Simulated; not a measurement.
# Ge2ZnI5Te, PBE: a self-consistent calculation at fixed positions

Program: an electronic-structure code (development build), plane waves with its own PAW datasets. The cell is a crystal's, with a point defect. It was generated, and needn't be a real material.

## Input

Lengths are in Å, energies in eV and positions fractional. Keys for the starting density, mixing and convergence are left out.

```yaml
crystal:
  lattice:
    - [0.057942, 6.141399, 0.090889]
    - [5.487105, -3.01736, -0.045317]
    - [1.431537, -0.139324, -10.192986]
  atoms:
    - { symbol: Ge, position: [0.159075, 0.332377, 0.747639] }
    - { symbol: Ge, position: [0.846759, 0.673515, 0.22267] }
    - { symbol: Zn, position: [0.954895, 0.979275, 0.011937] }
    - { symbol: I, position: [0.515832, 0.992146, 0.715026] }
    - { symbol: I, position: [0.553073, 0.067855, 0.277358] }
    - { symbol: I, position: [0.304477, 0.572031, 0.070965] }
    - { symbol: I, position: [0.733768, 0.405299, 0.92421] }
    - { symbol: Te, position: [0.172996, 0.36558, 0.413853] }
    - { symbol: I, position: [0.770923, 0.609317, 0.575361] }
kpoints:
  mp_grid: { grid: [4, 4, 2], shift: [0.5, 0.5, 0.5] }
magnetization:
  spin_polarized: false
scf:
  occupations: { method: fermi_dirac }
hamiltonian:
  pseudopotentials: { kind: paw }
  xc: pbe
total_charge: 2
basis:
  ecutwfc: 420
```

## Result

- Free energy: -56459.7234 eV per cell, -6273.3026 eV per atom (its zero depends on the PAW datasets)
- Energy extrapolated to zero smearing: -56459.5392 eV per cell
- Valence electrons: 139
- k-points at the start of the run: 16
- Spin: not polarised

Electrons near each atom are the smooth valence density's integral over a sphere (radii in Å: Ge 1.40, Zn 1.40, I 1.40, Te 1.40). The spheres may overlap, only waves up to 11 Å⁻¹ are summed, and the values aren't ionic charges.

| Atom | Electrons |
|---|---|
| Ge 1 | 12.07 |
| Ge 2 | 12.19 |
| Zn 3 | 10.80 |
| I 4 | 14.83 |
| I 5 | 14.82 |
| I 6 | 14.86 |
| I 7 | 14.85 |
| Te 8 | 13.62 |
| I 9 | 14.82 |

Long-wave Fourier components of the smooth valence density, as its integral over the cell times exp(-iG·r), in electrons:

| h k l | d, Å | Re | Im |
|---|---|---|---|
| 0 0 1 | 10.190 | 8.84 | -0.82 |
| 0 1 0 | 5.461 | -18.1 | -6.13 |
| 1 0 0 | 5.405 | -2.39 | 11.9 |
| 1 -1 0 | 5.299 | -2.82 | 4.16 |
| 0 1 1 | 5.120 | 11.0 | 2.59 |
| 0 0 2 | 5.095 | -7.30 | -6.52 |
| 1 -1 -1 | 4.892 | -0.26 | 2.97 |
| 1 0 1 | 4.862 | 2.79 | -0.83 |
| 1 0 -1 | 4.692 | 5.02 | 3.94 |
| 0 1 -1 | 4.556 | -11.5 | 3.49 |
| 1 -1 1 | 4.532 | -2.01 | -0.62 |
| 0 1 2 | 4.015 | 4.48 | 6.09 |
| 1 -1 -2 | 3.857 | 24.1 | 8.12 |
| 1 0 2 | 3.789 | 20.9 | 3.71 |

This state isn't known to be the ground state.
